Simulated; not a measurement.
# Ti2Bi2Ca, PBEsol with spin-orbit coupling: a self-consistent calculation at fixed positions

Program: an electronic-structure code (development build), plane waves with its own PAW datasets. The cell is a known structure type with other elements put in, at an estimated volume. It was generated, and needn't be a real material.

## Input

Lengths are in Å, energies in eV and positions fractional. Keys for the starting density, mixing and convergence are left out.

```yaml
crystal:
  lattice:
    - [2.37673687, 4.11662874, 0.0]
    - [-2.37673687, 4.11662874, 0.0]
    - [0.0, 0.0, 7.71811324]
  atoms:
    - { symbol: Ti, position: [0.3333, 0.3334, 0.6299], spin: 1, spin_axis: [0.0, 0.0, 1.0] }
    - { symbol: Ti, position: [0.6667, 0.6666, 0.3701], spin: 1, spin_axis: [0.0, 0.0, 1.0] }
    - { symbol: Bi, position: [0.3333, 0.3334, 0.2422] }
    - { symbol: Bi, position: [0.6667, 0.6666, 0.7578] }
    - { symbol: Ca, position: [0.0, 0.0, 0.0] }
kpoints:
  mp_grid: { grid: [5, 5, 3], shift: [0.0, 0.0, 0.0] }
magnetization:
  noncollinear: true
  spin_orbit: true
scf:
  occupations: { method: fermi_dirac }
hamiltonian:
  pseudopotentials: { kind: paw_fr }
  xc: pbesol
basis:
  ecutwfc: 420
```

## Result

- Free energy: -31307.9808 eV per cell, -6261.5962 eV per atom (its zero depends on the PAW datasets)
- Energy extrapolated to zero smearing: -31307.8885 eV per cell
- Valence electrons: 64
- k-points at the start of the run: 24
- Spin: spinor wavefunctions
- Total spin moment of the cell: about (0.0, 0.0, 3.3) μB

Electrons near each atom are the smooth valence density's integral over a sphere (radii in Å: Ti 1.40, Bi 1.40, Ca 1.40). The spheres may overlap, only waves up to 11 Å⁻¹ are summed, and the values aren't ionic charges. The spin moments are the program's own, under a smooth weight round each atom that overlaps its neighbours', so an atom can show some of a neighbour's spin and they needn't add up to the total.

| Atom | Electrons | Spin moment (x, y, z), μB |
|---|---|---|
| Ti 1 | 10.59 | 0.00, 0.00, 1.12 |
| Ti 2 | 10.59 | 0.00, 0.00, 1.12 |
| Bi 3 | 13.08 | 0.00, 0.00, -0.02 |
| Bi 4 | 13.08 | 0.00, 0.00, -0.02 |
| Ca 5 | 8.37 | 0.00, 0.00, 0.02 |

Long-wave Fourier components of the smooth valence density, as its integral over the cell times exp(-iG·r), in electrons:

| h k l | d, Å | Re | Im |
|---|---|---|---|
| 0 0 1 | 7.718 | -4.82 | 0.00 |
| 0 1 0 | 4.117 | -12.4 | 0.00 |
| 1 0 0 | 4.117 | -12.4 | 0.00 |
| 1 1 0 | 4.117 | -12.4 | 0.00 |
| 0 0 2 | 3.859 | -14.2 | 0.00 |
| 0 1 1 | 3.632 | 5.52 | 0.00 |
| 0 1 -1 | 3.632 | 17.6 | 0.00 |
| 1 1 1 | 3.632 | 17.6 | 0.00 |
| 1 1 -1 | 3.632 | 5.52 | 0.00 |
| 1 0 1 | 3.632 | 5.52 | 0.00 |
| 1 0 -1 | 3.632 | 17.6 | 0.00 |
| 0 1 2 | 2.815 | -0.09 | 0.00 |
| 0 1 -2 | 2.815 | 26.1 | 0.00 |
| 1 1 2 | 2.815 | 26.1 | 0.00 |

This state isn't known to be the ground state.
